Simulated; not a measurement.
# GeNCa3, r2SCAN: a self-consistent calculation at fixed positions

Program: an electronic-structure code (development build), plane waves with its own PAW datasets. The cell is a known structure type with other elements put in, at an estimated volume. It was generated, and needn't be a real material.

## Input

Lengths are in Å, energies in eV and positions fractional. Keys for the starting density, mixing and convergence are left out.

```yaml
crystal:
  lattice:
    - [4.655418, 0.0, 0.0]
    - [0.0, 4.655418, 0.0]
    - [0.0, 0.0, 4.655418]
  atoms:
    - { symbol: Ge, position: [0.5, 0.5, 0.5] }
    - { symbol: "N", position: [0.0, 0.0, 0.0] }
    - { symbol: Ca, position: [0.0, 0.5, 0.5] }
    - { symbol: Ca, position: [0.5, 0.0, 0.5] }
    - { symbol: Ca, position: [0.5, 0.5, 0.0] }
kpoints:
  mp_grid: { grid: [4, 4, 4], shift: [0.0, 0.0, 0.0] }
magnetization:
  spin_polarized: false
scf:
  occupations: { method: gaussian, width: 0.0215 }
  lower_state_search: "off"
hamiltonian:
  pseudopotentials: { kind: paw }
  xc: r2scan
basis:
  ecutwfc: 500
```

## Result

- Free energy: -10145.2266 eV per cell, -2029.0453 eV per atom (its zero depends on the PAW datasets)
- Energy extrapolated to zero smearing: -10145.2252 eV per cell
- Valence electrons: 49
- k-points at the start of the run: 10
- Spin: not polarised

Electrons near each atom are the smooth valence density's integral over a sphere (radii in Å: Ge 1.40, N 1.02, Ca 1.40). The spheres may overlap, only waves up to 11 Å⁻¹ are summed, and the values aren't ionic charges.

| Atom | Electrons |
|---|---|
| Ge 1 | 14.20 |
| N 2 | 4.34 |
| Ca 3 | 8.89 |
| Ca 4 | 8.89 |
| Ca 5 | 8.89 |

Long-wave Fourier components of the smooth valence density, as its integral over the cell times exp(-iG·r), in electrons:

| h k l | d, Å | Re | Im |
|---|---|---|---|
| 0 0 1 | 4.655 | -15.1 | 0.00 |
| 0 1 0 | 4.655 | -15.1 | 0.00 |
| 1 0 0 | 4.655 | -15.1 | 0.00 |
| 0 1 1 | 3.292 | 8.21 | 0.00 |
| 0 1 -1 | 3.292 | 8.21 | 0.00 |
| 1 0 1 | 3.292 | 8.21 | 0.00 |
| 1 0 -1 | 3.292 | 8.21 | 0.00 |
| 1 1 0 | 3.292 | 8.21 | 0.00 |
| 1 -1 0 | 3.292 | 8.21 | 0.00 |
| 1 1 1 | 2.688 | 9.26 | 0.00 |
| 1 1 -1 | 2.688 | 9.26 | 0.00 |
| 1 -1 1 | 2.688 | 9.26 | 0.00 |
| 1 -1 -1 | 2.688 | 9.26 | 0.00 |
| 0 0 2 | 2.328 | 23.8 | 0.00 |

This state isn't known to be the ground state.
